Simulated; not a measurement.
# PbGa2Te4, LDA: a self-consistent calculation at fixed positions

Program: an electronic-structure code (development build), plane waves with its own PAW datasets. The cell is a known structure type with other elements put in, at an estimated volume. It was generated, and needn't be a real material.

## Input

Lengths are in Å, energies in eV and positions fractional. Keys for the starting density, mixing and convergence are left out.

```yaml
crystal:
  lattice:
    - [0.0, 6.17319, 0.0]
    - [6.17319, 0.0, 0.0]
    - [3.086595, 3.086595, -5.982716]
  atoms:
    - { symbol: Pb, position: [0.0, 0.0, 0.0] }
    - { symbol: Ga, position: [0.75, 0.25, 0.5] }
    - { symbol: Ga, position: [0.5, 0.5, 0.0] }
    - { symbol: Te, position: [0.395, 0.405, 0.73] }
    - { symbol: Te, position: [0.595, 0.125, 0.27] }
    - { symbol: Te, position: [0.875, 0.865, 0.73] }
    - { symbol: Te, position: [0.135, 0.605, 0.27] }
kpoints:
  mp_grid: { grid: [4, 4, 3], shift: [0.0, 0.0, 0.0] }
magnetization:
  spin_polarized: false
scf:
  occupations: { method: fermi_dirac, width: 0.0103 }
  lower_state_search: "off"
hamiltonian:
  pseudopotentials: { kind: paw }
  xc: lda
basis:
  ecutwfc: 420
```

## Result

- Free energy: -46325.6214 eV per cell, -6617.9459 eV per atom (its zero depends on the PAW datasets)
- Energy extrapolated to zero smearing: -46325.6214 eV per cell
- Valence electrons: 104
- k-points at the start of the run: 26
- Spin: not polarised

Electrons near each atom are the smooth valence density's integral over a sphere (radii in Å: Pb 1.40, Ga 1.40, Te 1.40). The spheres may overlap, only waves up to 11 Å⁻¹ are summed, and the values aren't ionic charges.

| Atom | Electrons |
|---|---|
| Pb 1 | 12.21 |
| Ga 2 | 12.06 |
| Ga 3 | 12.09 |
| Te 4 | 14.21 |
| Te 5 | 14.21 |
| Te 6 | 14.21 |
| Te 7 | 14.21 |

Long-wave Fourier components of the smooth valence density, as its integral over the cell times exp(-iG·r), in electrons:

| h k l | d, Å | Re | Im |
|---|---|---|---|
| 0 0 1 | 5.983 | 4.69 | 0.00 |
| 0 1 0 | 5.486 | -3.45 | -10.1 |
| 0 1 1 | 5.486 | -3.45 | 10.1 |
| 1 0 0 | 5.486 | -3.45 | 10.1 |
| 1 0 1 | 5.486 | -3.45 | -10.1 |
| 1 1 1 | 4.365 | 10.4 | 0.00 |
| 1 -1 0 | 4.365 | 10.4 | 0.00 |
| 1 1 0 | 3.526 | 28.2 | 42.0 |
| 1 1 2 | 3.526 | 28.2 | -42.0 |
| 1 -1 1 | 3.526 | 28.2 | 42.0 |
| 1 -1 -1 | 3.526 | 28.2 | -42.0 |
| 0 1 2 | 3.350 | 1.99 | -10.1 |
| 0 1 -1 | 3.350 | 1.99 | 10.1 |
| 1 0 2 | 3.350 | 1.99 | 10.1 |

This state isn't known to be the ground state.
